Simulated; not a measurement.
# K4P4Na2In2, r2SCAN: a self-consistent calculation at fixed positions

Program: an electronic-structure code (development build), plane waves with its own PAW datasets. The cell is a known structure type with other elements put in, at an estimated volume, with no exact symmetry. It was generated, and needn't be a real material.

## Input

Lengths are in Å, energies in eV and positions fractional. Keys for the starting density, mixing and convergence are left out.

```yaml
crystal:
  lattice:
    - [0.01854262, 0.08207546, 6.48093896]
    - [6.55833086, -0.01746476, 0.01860346]
    - [3.25032991, 7.26356091, -3.13892817]
  atoms:
    - { symbol: K, position: [0.848174, 0.413013, 0.638775] }
    - { symbol: K, position: [0.185856, 0.563763, 0.362013] }
    - { symbol: K, position: [0.697447, 0.07036, 0.360735] }
    - { symbol: K, position: [0.319429, 0.960224, 0.645218] }
    - { symbol: P, position: [0.607744, 0.634753, 0.188803] }
    - { symbol: P, position: [0.4021, 0.374881, 0.810417] }
    - { symbol: P, position: [0.895147, 0.824863, 0.808784] }
    - { symbol: P, position: [0.09577, 0.193151, 0.188179] }
    - { symbol: Na, position: [0.271802, 0.000934, 0.012089] }
    - { symbol: Na, position: [0.761299, 0.979698, 0.028463] }
    - { symbol: In, position: [0.733252, 0.500518, 0.999333] }
    - { symbol: In, position: [0.28295, 0.477186, 0.013959] }
kpoints:
  mp_grid: { grid: [3, 3, 3], shift: [0.5, 0.5, 0.5] }
magnetization:
  spin_polarized: false
scf:
  occupations: { method: fermi_dirac }
  lower_state_search: "off"
hamiltonian:
  pseudopotentials: { kind: paw }
  xc: r2scan
basis:
  ecutwfc: 500
```

## Result

- Free energy: -23413.5821 eV per cell, -1951.1318 eV per atom (its zero depends on the PAW datasets)
- Energy extrapolated to zero smearing: -23413.5821 eV per cell
- Valence electrons: 100
- k-points at the start of the run: 14
- Spin: not polarised

Electrons near each atom are the smooth valence density's integral over a sphere (radii in Å: K 1.40, P 1.39, Na 1.40, In 1.40). The spheres may overlap, only waves up to 11 Å⁻¹ are summed, and the values aren't ionic charges.

| Atom | Electrons |
|---|---|
| K 1 | 7.84 |
| K 2 | 7.85 |
| K 3 | 7.86 |
| K 4 | 7.85 |
| P 5 | 4.59 |
| P 6 | 4.59 |
| P 7 | 4.39 |
| P 8 | 4.51 |
| Na 9 | 8.42 |
| Na 10 | 8.45 |
| In 11 | 11.62 |
| In 12 | 11.61 |

Long-wave Fourier components of the smooth valence density, as its integral over the cell times exp(-iG·r), in electrons:

| h k l | d, Å | Re | Im |
|---|---|---|---|
| 0 0 1 | 7.311 | 26.3 | -2.78 |
| 0 1 0 | 5.996 | -7.36 | -2.83 |
| 1 0 0 | 5.980 | -2.14 | 0.17 |
| 0 1 1 | 5.972 | -7.13 | 0.94 |
| 1 0 -1 | 5.869 | -5.80 | 0.04 |
| 1 1 0 | 4.623 | -1.59 | 0.17 |
| 1 -1 -1 | 4.596 | 3.10 | -0.73 |
| 1 0 1 | 3.943 | -3.63 | 0.64 |
| 1 1 1 | 3.933 | 9.91 | -1.51 |
| 1 -1 0 | 3.930 | -2.66 | 1.32 |
| 0 1 -1 | 3.922 | -4.33 | 0.93 |
| 0 1 2 | 3.902 | -5.21 | -2.96 |
| 1 1 -1 | 3.882 | -9.17 | 0.83 |
| 1 -1 -2 | 3.853 | 9.83 | -1.14 |

This state isn't known to be the ground state.
